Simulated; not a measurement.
# F6Na2Ni2, r2SCAN: a self-consistent calculation at fixed positions

Program: an electronic-structure code (development build), plane waves with its own PAW datasets. The cell is strained, with displaced atoms. It was generated, and needn't be a real material.

## Input

Lengths are in Å, energies in eV and positions fractional. Keys for the starting density, mixing and convergence are left out.

```yaml
crystal:
  lattice:
    - [3.070004, -0.055195, -0.000768]
    - [1.626731, -5.170533, -0.035673]
    - [0.001879, -0.051936, -7.422815]
  atoms:
    - { symbol: F, position: [0.933803, 0.151601, 0.750732] }
    - { symbol: F, position: [0.074447, 0.860052, 0.254038] }
    - { symbol: F, position: [0.63059, 0.738338, 0.955119] }
    - { symbol: F, position: [0.374483, 0.235555, 0.42462] }
    - { symbol: F, position: [0.391456, 0.235214, 0.057506] }
    - { symbol: F, position: [0.605834, 0.766411, 0.575198] }
    - { symbol: Na, position: [0.211814, 0.503264, 0.732975] }
    - { symbol: Na, position: [0.726177, 0.499383, 0.246443] }
    - { symbol: Ni, position: [0.001228, 0.013103, 0.009671] }
    - { symbol: Ni, position: [0.045639, 0.978067, 0.504848] }
kpoints:
  mp_grid: { grid: [6, 4, 3], shift: [0.5, 0.5, 0.5] }
magnetization:
  spin_polarized: false
scf:
  occupations: { method: gaussian, width: 0.2917 }
  lower_state_search: "off"
hamiltonian:
  pseudopotentials: { kind: paw }
  xc: r2scan
basis:
  ecutwfc: 500
```

## Result

- Free energy: -19530.4541 eV per cell, -1953.0454 eV per atom (its zero depends on the PAW datasets)
- Energy extrapolated to zero smearing: -19530.2496 eV per cell
- Valence electrons: 96
- k-points at the start of the run: 36
- Spin: not polarised

Electrons near each atom are the smooth valence density's integral over a sphere (radii in Å: F 0.96, Na 1.40, Ni 1.38). The spheres may overlap, only waves up to 11 Å⁻¹ are summed, and the values aren't ionic charges.

| Atom | Electrons |
|---|---|
| F 1 | 6.73 |
| F 2 | 6.74 |
| F 3 | 6.71 |
| F 4 | 6.72 |
| F 5 | 6.75 |
| F 6 | 6.78 |
| Na 7 | 8.29 |
| Na 8 | 8.28 |
| Ni 9 | 17.68 |
| Ni 10 | 17.83 |

Long-wave Fourier components of the smooth valence density, as the integral over the cell of the density times exp(-iG·r), in electrons:

| h k l | d, Å | Re | Im |
|---|---|---|---|
| 0 0 1 | 7.422 | -0.06 | -1.06 |
| 0 1 0 | 5.140 | 25.4 | 0.70 |
| 0 1 1 | 4.253 | -0.39 | -4.35 |
| 0 1 -1 | 4.199 | -0.38 | -2.18 |
| 0 0 2 | 3.711 | 19.5 | -4.86 |
| 0 1 2 | 3.029 | 36.0 | 0.33 |
| 0 1 -2 | 2.989 | 31.5 | 2.56 |
| 1 1 0 | 2.970 | 20.2 | -4.45 |
| 1 0 0 | 2.912 | 20.4 | -3.96 |
| 1 1 1 | 2.761 | -2.08 | -2.53 |
| 1 1 -1 | 2.753 | 2.32 | 2.63 |
| 1 0 -1 | 2.714 | -2.84 | 3.02 |
| 1 0 1 | 2.707 | 2.71 | 7.88 |
| 0 2 0 | 2.570 | 14.4 | -0.20 |

This state isn't known to be the ground state. Spin polarisation was switched off, and a magnetic state may lie much lower.
